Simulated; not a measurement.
# Ga4Ba, PBE: a self-consistent calculation at fixed positions

Program: an electronic-structure code (development build), plane waves with its own PAW datasets. The cell matches entry 2311014 of the Crystallography Open Database, at 0.990 times its volume per atom.

## Input

Lengths are in Å, energies in eV and positions fractional. Keys for the starting density, mixing and convergence are left out.

```yaml
crystal:
  lattice:
    - [0.0, 4.544375, 0.0]
    - [4.544375, 0.0, 0.0]
    - [2.272188, 2.272188, -5.38648]
  atoms:
    - { symbol: Ga, position: [0.75, 0.25, 0.5] }
    - { symbol: Ga, position: [0.25, 0.75, 0.5] }
    - { symbol: Ga, position: [0.377, 0.377, 0.246] }
    - { symbol: Ga, position: [0.623, 0.623, 0.754] }
    - { symbol: Ba, position: [0.0, 0.0, 0.0] }
kpoints:
  mp_grid: { grid: [4, 4, 4], shift: [0.0, 0.0, 0.5] }
magnetization:
  spin_polarized: false
scf:
  occupations: { method: fermi_dirac }
  lower_state_search: "off"
hamiltonian:
  pseudopotentials: { kind: paw }
  xc: pbe
basis:
  ecutwfc: 420
```

## Result

- Free energy: -21083.9547 eV per cell, -4216.7909 eV per atom (its zero depends on the PAW datasets)
- Energy extrapolated to zero smearing: -21083.9353 eV per cell
- Valence electrons: 62
- k-points at the start of the run: 11
- Spin: not polarised

Electrons near each atom are the smooth valence density's integral over a sphere (radii in Å: Ga 1.40, Ba 1.40). The spheres may overlap, only waves up to 11 Å⁻¹ are summed, and the values aren't ionic charges.

| Atom | Electrons |
|---|---|
| Ga 1 | 12.01 |
| Ga 2 | 12.01 |
| Ga 3 | 12.07 |
| Ga 4 | 12.07 |
| Ba 5 | 7.34 |

Long-wave Fourier components of the smooth valence density, as its integral over the cell times exp(-iG·r), in electrons:

| h k l | d, Å | Re | Im |
|---|---|---|---|
| 0 0 1 | 5.386 | -15.3 | 0.00 |
| 0 1 0 | 4.187 | -9.70 | 0.00 |
| 0 1 1 | 4.187 | -9.70 | 0.00 |
| 1 0 0 | 4.187 | -9.70 | 0.00 |
| 1 0 1 | 4.187 | -9.70 | 0.00 |
| 1 1 1 | 3.213 | 3.75 | 0.00 |
| 1 -1 0 | 3.213 | 3.75 | 0.00 |
| 0 1 2 | 2.817 | 14.9 | 0.00 |
| 0 1 -1 | 2.817 | 14.9 | 0.00 |
| 1 0 2 | 2.817 | 14.9 | 0.00 |
| 1 0 -1 | 2.817 | 14.9 | 0.00 |
| 1 1 0 | 2.760 | 20.6 | 0.00 |
| 1 1 2 | 2.760 | 20.6 | 0.00 |
| 1 -1 1 | 2.760 | 20.6 | 0.00 |

This state isn't known to be the ground state.
